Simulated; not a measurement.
# LiIn2Ag2, a composed functional with spin-orbit coupling: a self-consistent calculation at fixed positions

Program: an electronic-structure code (development build), plane waves with its own PAW datasets. The cell is a known structure type with other elements put in, at an estimated volume. It was generated, and needn't be a real material.

## Input

Lengths are in Å, energies in eV and positions fractional. Keys for the starting density, mixing and convergence are left out.

```yaml
crystal:
  lattice:
    - [0.0, 4.390993, 0.0]
    - [4.390993, 0.0, 0.0]
    - [2.195497, 2.195497, -5.514599]
  atoms:
    - { symbol: Li, position: [0.0, 0.0, 0.0] }
    - { symbol: In, position: [0.381, 0.381, 0.238] }
    - { symbol: In, position: [0.619, 0.619, 0.762] }
    - { symbol: Ag, position: [0.75, 0.25, 0.5] }
    - { symbol: Ag, position: [0.25, 0.75, 0.5] }
kpoints:
  mp_grid: { grid: [3, 3, 2], shift: [0, 0, 0] }
magnetization:
  noncollinear: true
  spin_orbit: true
scf:
  occupations: { method: gaussian, width: 0.0118 }
hamiltonian:
  pseudopotentials: { kind: paw_fr }
  xc:
    exchange: hjs_pbesol
    correlation: pbesol
    exx: { coeff: 0.188, omega: 0.297 }
basis:
  ecutwfc: 420
```

## Result

The hybrid ran on the mesh above. Its free energy and density were then corrected to a 5×5×3 mesh, by adding the change that a PBEsol run showed between the two meshes.

- Free energy: -26363.7447 eV per cell, -5272.7489 eV per atom (its zero depends on the PAW datasets)
- Valence electrons: 67
- k-points at the start of the run: 8
- Spin: spinor wavefunctions, with every site's spin moment under 0.01 μB

Electrons near each atom are the smooth valence density's integral over a sphere (radii in Å: Li 1.40, In 1.40, Ag 1.40). The spheres may overlap, only waves up to 11 Å⁻¹ are summed, and the values aren't ionic charges.

| Atom | Electrons |
|---|---|
| Li 1 | 2.33 |
| In 2 | 11.71 |
| In 3 | 11.71 |
| Ag 4 | 18.25 |
| Ag 5 | 18.25 |

Long-wave Fourier components of the smooth valence density, as its integral over the cell times exp(-iG·r), in electrons:

| h k l | d, Å | Re | Im |
|---|---|---|---|
| 0 0 1 | 5.515 | -29.3 | 0.00 |
| 1 0 0 | 4.080 | -11.7 | 0.00 |
| 0 1 0 | 4.080 | -11.7 | 0.00 |
| 0 1 1 | 4.080 | -11.7 | 0.00 |
| 1 0 1 | 4.080 | -11.7 | 0.00 |
| 1 -1 0 | 3.105 | -8.50 | 0.00 |
| 1 1 1 | 3.105 | -8.51 | 0.00 |
| 0 1 2 | 2.819 | 10.5 | 0.00 |
| 1 0 2 | 2.819 | 10.5 | 0.00 |
| 0 1 -1 | 2.819 | 10.5 | 0.00 |
| 1 0 -1 | 2.819 | 10.5 | 0.00 |
| 0 0 2 | 2.757 | 11.6 | 0.00 |
| 1 1 0 | 2.705 | 25.9 | 0.00 |
| 1 1 2 | 2.705 | 25.9 | 0.00 |

This state isn't known to be the ground state.
